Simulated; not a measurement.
# Ca2Mo2F8, a composed functional: a self-consistent calculation at fixed positions

Program: an electronic-structure code (development build), plane waves with its own PAW datasets. The cell is a known structure type with other elements put in, then strained and with its atoms displaced. It was generated, and needn't be a real material.

## Input

Lengths are in Å, energies in eV and positions fractional. Keys for the starting density, mixing and convergence are left out.

```yaml
crystal:
  lattice:
    - [-0.019246, 5.618673, 0.126804]
    - [5.672593, -0.019246, -0.100602]
    - [2.936725, 2.660998, -5.949778]
  atoms:
    - { symbol: Ca, position: [0.873898, 0.624263, 0.751241] }
    - { symbol: Ca, position: [0.131556, 0.370888, 0.253896] }
    - { symbol: Mo, position: [0.373087, 0.116157, 0.753497] }
    - { symbol: Mo, position: [0.616863, 0.871981, 0.246849] }
    - { symbol: F, position: [0.206228, 0.353007, 0.583042] }
    - { symbol: F, position: [0.864194, 0.203426, 0.085445] }
    - { symbol: F, position: [0.704187, 0.062926, 0.580256] }
    - { symbol: F, position: [0.558631, 0.722037, 0.086795] }
    - { symbol: F, position: [0.782968, 0.642209, 0.416191] }
    - { symbol: F, position: [0.135621, 0.789916, 0.917838] }
    - { symbol: F, position: [0.294907, 0.945614, 0.419794] }
    - { symbol: F, position: [0.448445, 0.291709, 0.917795] }
kpoints:
  mp_grid: { grid: [4, 4, 3], shift: [0.5, 0.5, 0.5] }
magnetization:
  spin_polarized: false
scf:
  occupations: { method: gaussian, width: 0.1043 }
  lower_state_search: "off"
hamiltonian:
  pseudopotentials: { kind: paw }
  xc: { exchange: pbe, correlation: pbe }
basis:
  ecutwfc: 420
```

## Result

- Free energy: -20014.0433 eV per cell, -1667.8369 eV per atom (its zero depends on the PAW datasets)
- Energy extrapolated to zero smearing: -20014.0263 eV per cell
- Valence electrons: 104
- k-points at the start of the run: 24
- Spin: not polarised

Electrons near each atom are the smooth valence density's integral over a sphere (radii in Å: Ca 1.40, Mo 1.40, F 0.96). The spheres may overlap, only waves up to 11 Å⁻¹ are summed, and the values aren't ionic charges.

| Atom | Electrons |
|---|---|
| Ca 1 | 8.26 |
| Ca 2 | 8.28 |
| Mo 3 | 13.28 |
| Mo 4 | 13.55 |
| F 5 | 6.76 |
| F 6 | 6.74 |
| F 7 | 6.74 |
| F 8 | 6.82 |
| F 9 | 6.77 |
| F 10 | 6.77 |
| F 11 | 6.74 |
| F 12 | 6.73 |

Long-wave Fourier components of the smooth valence density, as its integral over the cell times exp(-iG·r), in electrons:

| h k l | d, Å | Re | Im |
|---|---|---|---|
| 0 0 1 | 5.955 | 0.14 | -0.29 |
| 0 1 1 | 5.192 | 9.30 | 0.68 |
| 1 0 0 | 5.170 | -9.68 | -0.36 |
| 0 1 0 | 5.049 | 10.0 | 0.10 |
| 1 0 1 | 4.991 | 8.60 | 1.10 |
| 1 -1 0 | 4.000 | -0.36 | 0.17 |
| 1 1 1 | 3.978 | -0.32 | 1.20 |
| 1 -1 -1 | 3.413 | -30.6 | 0.64 |
| 1 1 0 | 3.319 | -29.5 | -1.34 |
| 1 0 -1 | 3.314 | -12.2 | -0.45 |
| 0 1 2 | 3.308 | -11.8 | -1.54 |
| 1 1 2 | 3.297 | 28.0 | 1.40 |
| 1 -1 1 | 3.235 | 28.9 | -0.80 |
| 0 1 -1 | 3.199 | -11.9 | 0.58 |

This state isn't known to be the ground state.
